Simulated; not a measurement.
# P2Cu2Th, PBE: a self-consistent calculation at fixed positions

Program: an electronic-structure code (development build), plane waves with its own PAW datasets. The cell is disordered. It was generated, and needn't be a real material.

## Input

Lengths are in Å, energies in eV and positions fractional. Keys for the starting density, mixing and convergence are left out.

```yaml
crystal:
  lattice:
    - [5.156382, -0.294477, -0.540294]
    - [-1.32859, 5.179909, 0.13176]
    - [1.034418, 0.537294, 3.795318]
  atoms:
    - { symbol: P, position: [0.232792, 0.166629, 0.801295] }
    - { symbol: P, position: [0.969823, 0.397234, 0.579088] }
    - { symbol: Cu, position: [0.604767, 0.586979, 0.795632] }
    - { symbol: Cu, position: [0.071609, 0.685925, 0.020139] }
    - { symbol: Th, position: [0.589564, 0.02901, 0.245011] }
kpoints:
  mp_grid: { grid: [4, 4, 5], shift: [0.5, 0.5, 0.5] }
magnetization:
  spin_polarized: false
scf:
  occupations: { method: fermi_dirac }
  lower_state_search: "off"
hamiltonian:
  pseudopotentials: { kind: paw }
  xc: pbe
basis:
  ecutwfc: 420
```

## Result

- Free energy: -27996.6462 eV per cell, -5599.3292 eV per atom (its zero depends on the PAW datasets)
- Energy extrapolated to zero smearing: -27996.6079 eV per cell
- Valence electrons: 60
- k-points at the start of the run: 40
- Spin: not polarised

Electrons near each atom are the smooth valence density's integral over a sphere (radii in Å: P 1.39, Cu 1.40, Th 1.40). The spheres may overlap, only waves up to 11 Å⁻¹ are summed, and the values aren't ionic charges.

| Atom | Electrons |
|---|---|
| P 1 | 4.59 |
| P 2 | 4.59 |
| Cu 3 | 18.43 |
| Cu 4 | 18.48 |
| Th 5 | 8.49 |

Long-wave Fourier components of the smooth valence density, as its integral over the cell times exp(-iG·r), in electrons:

| h k l | d, Å | Re | Im |
|---|---|---|---|
| 0 1 0 | 5.043 | -14.8 | 18.1 |
| 1 0 0 | 4.858 | -0.74 | 4.20 |
| 1 -1 0 | 4.251 | -1.99 | -10.2 |
| 0 0 1 | 3.883 | 19.1 | 11.5 |
| 1 0 1 | 3.358 | 2.74 | -13.1 |
| 0 1 1 | 3.317 | -11.9 | 0.76 |
| 1 1 0 | 3.042 | 0.38 | 1.17 |
| 1 -1 1 | 2.931 | -2.99 | 8.45 |
| 0 1 -1 | 2.882 | -3.14 | 29.7 |
| 1 -1 -1 | 2.807 | -6.83 | -28.8 |
| 1 0 -1 | 2.788 | 14.2 | 4.48 |
| 1 1 1 | 2.676 | 19.6 | 16.0 |
| 1 -2 0 | 2.608 | -17.6 | 7.19 |
| 2 -1 0 | 2.531 | -22.4 | 2.85 |

This state isn't known to be the ground state.
